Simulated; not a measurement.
# Bi4La2Au2Si, r2SCAN: a self-consistent calculation at fixed positions

Program: an electronic-structure code (development build), plane waves with its own PAW datasets. The cell is a crystal's, with a point defect. It was generated, and needn't be a real material.

## Input

Lengths are in Å, energies in eV and positions fractional. Keys for the starting density, mixing and convergence are left out.

```yaml
crystal:
  lattice:
    - [4.702771, 0.002521, -0.006076]
    - [0.002521, 4.68369, 0.009388]
    - [-0.013058, 0.020177, 10.078794]
  atoms:
    - { symbol: Bi, position: [0.25452, 0.250091, 0.819344] }
    - { symbol: Bi, position: [0.746243, 0.744861, 0.181671] }
    - { symbol: La, position: [0.754819, 0.760503, 0.764541] }
    - { symbol: La, position: [0.26047, 0.252333, 0.233515] }
    - { symbol: Bi, position: [0.766051, 0.240386, 0.493459] }
    - { symbol: Bi, position: [0.263334, 0.753844, 0.50318] }
    - { symbol: Au, position: [0.749152, 0.251887, 0.996626] }
    - { symbol: Au, position: [0.250439, 0.746886, 0.000725] }
    - { symbol: Si, position: [0.226722, 0.218022, 0.532026] }
kpoints:
  mp_grid: { grid: [4, 4, 2], shift: [0.5, 0.5, 0.0] }
magnetization:
  spin_polarized: false
scf:
  occupations: { method: fermi_dirac }
  lower_state_search: "off"
hamiltonian:
  pseudopotentials: { kind: paw }
  xc: r2scan
basis:
  ecutwfc: 500
```

## Result

- Free energy: -89139.1482 eV per cell, -9904.3498 eV per atom (its zero depends on the PAW datasets)
- Energy extrapolated to zero smearing: -89139.0843 eV per cell
- Valence electrons: 124
- k-points at the start of the run: 16
- Spin: not polarised

Electrons near each atom are the smooth valence density's integral over a sphere (radii in Å: Bi 1.40, La 1.40, Au 1.40, Si 1.40). The spheres may overlap, only waves up to 11 Å⁻¹ are summed, and the values aren't ionic charges.

| Atom | Electrons |
|---|---|
| Bi 1 | 12.99 |
| Bi 2 | 12.94 |
| La 3 | 8.19 |
| La 4 | 8.22 |
| Bi 5 | 13.30 |
| Bi 6 | 13.31 |
| Au 7 | 17.89 |
| Au 8 | 17.89 |
| Si 9 | 4.36 |

Long-wave Fourier components of the smooth valence density, as its integral over the cell times exp(-iG·r), in electrons:

| h k l | d, Å | Re | Im |
|---|---|---|---|
| 0 0 1 | 10.079 | 18.4 | 0.67 |
| 0 0 2 | 5.039 | 27.9 | -0.03 |
| 1 0 0 | 4.703 | -0.43 | -2.42 |
| 0 1 0 | 4.684 | 0.93 | -2.39 |
| 1 0 -1 | 4.266 | -8.35 | 1.44 |
| 1 0 1 | 4.257 | 6.63 | 2.54 |
| 0 1 1 | 4.254 | 5.05 | 2.80 |
| 0 1 -1 | 4.241 | -8.85 | 1.04 |
| 1 0 -2 | 3.443 | -8.79 | -1.65 |
| 0 1 2 | 3.438 | 13.7 | -1.22 |
| 1 0 2 | 3.434 | 10.2 | -1.47 |
| 0 1 -2 | 3.424 | -12.5 | -1.62 |
| 0 0 3 | 3.360 | -13.0 | 1.03 |
| 1 1 0 | 3.320 | 15.0 | -1.11 |

This state isn't known to be the ground state.
